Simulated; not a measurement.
# GaMn3CBi2O4ClGd, PBEsol: a self-consistent calculation at fixed positions

Program: an electronic-structure code (development build), plane waves with its own PAW datasets. The cell is a stack of two films. It was generated, and needn't be a real material.

## Input

Lengths are in Å, energies in eV and positions fractional. Keys for the starting density, mixing and convergence are left out.

```yaml
crystal:
  lattice:
    - [3.908704, 0.043441, -0.049895]
    - [0.043441, 3.871058, -0.029564]
    - [-0.165294, -0.09794, 12.764245]
  atoms:
    - { symbol: Ga, position: [0.581542, 0.154328, 0.08162] }
    - { symbol: Mn, position: [0.033807, 0.182244, 0.241529] }
    - { symbol: Mn, position: [0.000291, 0.599794, 0.079093] }
    - { symbol: Mn, position: [0.624911, 0.684, 0.225165] }
    - { symbol: C, position: [0.058377, 0.665309, 0.233548] }
    - { symbol: Bi, position: [0.270075, 0.810791, 0.551242] }
    - { symbol: Bi, position: [0.324748, 0.791231, 0.917128] }
    - { symbol: O, position: [0.293582, 0.211881, 0.6235] }
    - { symbol: O, position: [0.771182, 0.701095, 0.62213] }
    - { symbol: O, position: [0.267172, 0.249959, 0.837082] }
    - { symbol: O, position: [0.855695, 0.723256, 0.831471] }
    - { symbol: Cl, position: [0.752163, 0.23861, 0.399055] }
    - { symbol: Gd, position: [0.830221, 0.223292, 0.715754] }
kpoints:
  mp_grid: { grid: [5, 5, 2], shift: [0.5, 0.0, 0.5] }
magnetization:
  spin_polarized: false
scf:
  occupations: { method: fermi_dirac, width: 0.022 }
  lower_state_search: "off"
hamiltonian:
  pseudopotentials: { kind: paw }
  xc: pbesol
basis:
  ecutwfc: 420
```

## Result

- Free energy: -52602.0134 eV per cell, -4046.3087 eV per atom (its zero depends on the PAW datasets)
- Energy extrapolated to zero smearing: -52601.9642 eV per cell
- Valence electrons: 141
- k-points at the start of the run: 25
- Spin: not polarised

Electrons near each atom are the smooth valence density's integral over a sphere (radii in Å: Ga 1.40, Mn 1.40, C 1.06, Bi 1.40, O 0.95, Cl 1.28, Gd 1.40). The spheres may overlap, only waves up to 11 Å⁻¹ are summed, and the values aren't ionic charges.

| Atom | Electrons |
|---|---|
| Ga 1 | 12.22 |
| Mn 2 | 15.06 |
| Mn 3 | 14.78 |
| Mn 4 | 15.21 |
| C 5 | 4.21 |
| Bi 6 | 13.31 |
| Bi 7 | 13.01 |
| O 8 | 5.91 |
| O 9 | 5.73 |
| O 10 | 5.67 |
| O 11 | 5.63 |
| Cl 12 | 6.20 |
| Gd 13 | 16.10 |

Long-wave Fourier components of the smooth valence density, as its integral over the cell times exp(-iG·r), in electrons:

| h k l | d, Å | Re | Im |
|---|---|---|---|
| 0 0 1 | 12.760 | 14.6 | -3.12 |
| 0 0 2 | 6.380 | -17.6 | -26.8 |
| 0 0 3 | 4.253 | -6.87 | 14.6 |
| 1 0 0 | 3.907 | 11.4 | 6.34 |
| 0 1 0 | 3.870 | 2.14 | 2.37 |
| 1 0 -1 | 3.763 | -7.14 | 2.39 |
| 0 1 -1 | 3.719 | -9.62 | -0.47 |
| 1 0 1 | 3.709 | 6.99 | -1.83 |
| 0 1 1 | 3.688 | -2.34 | 11.8 |
| 1 0 -2 | 3.370 | -22.5 | -16.8 |
| 0 1 -2 | 3.331 | 3.34 | 14.2 |
| 1 0 2 | 3.295 | -4.05 | -23.8 |
| 0 1 2 | 3.287 | -0.82 | 20.2 |
| 0 0 4 | 3.190 | 1.15 | -6.99 |

This state isn't known to be the ground state.
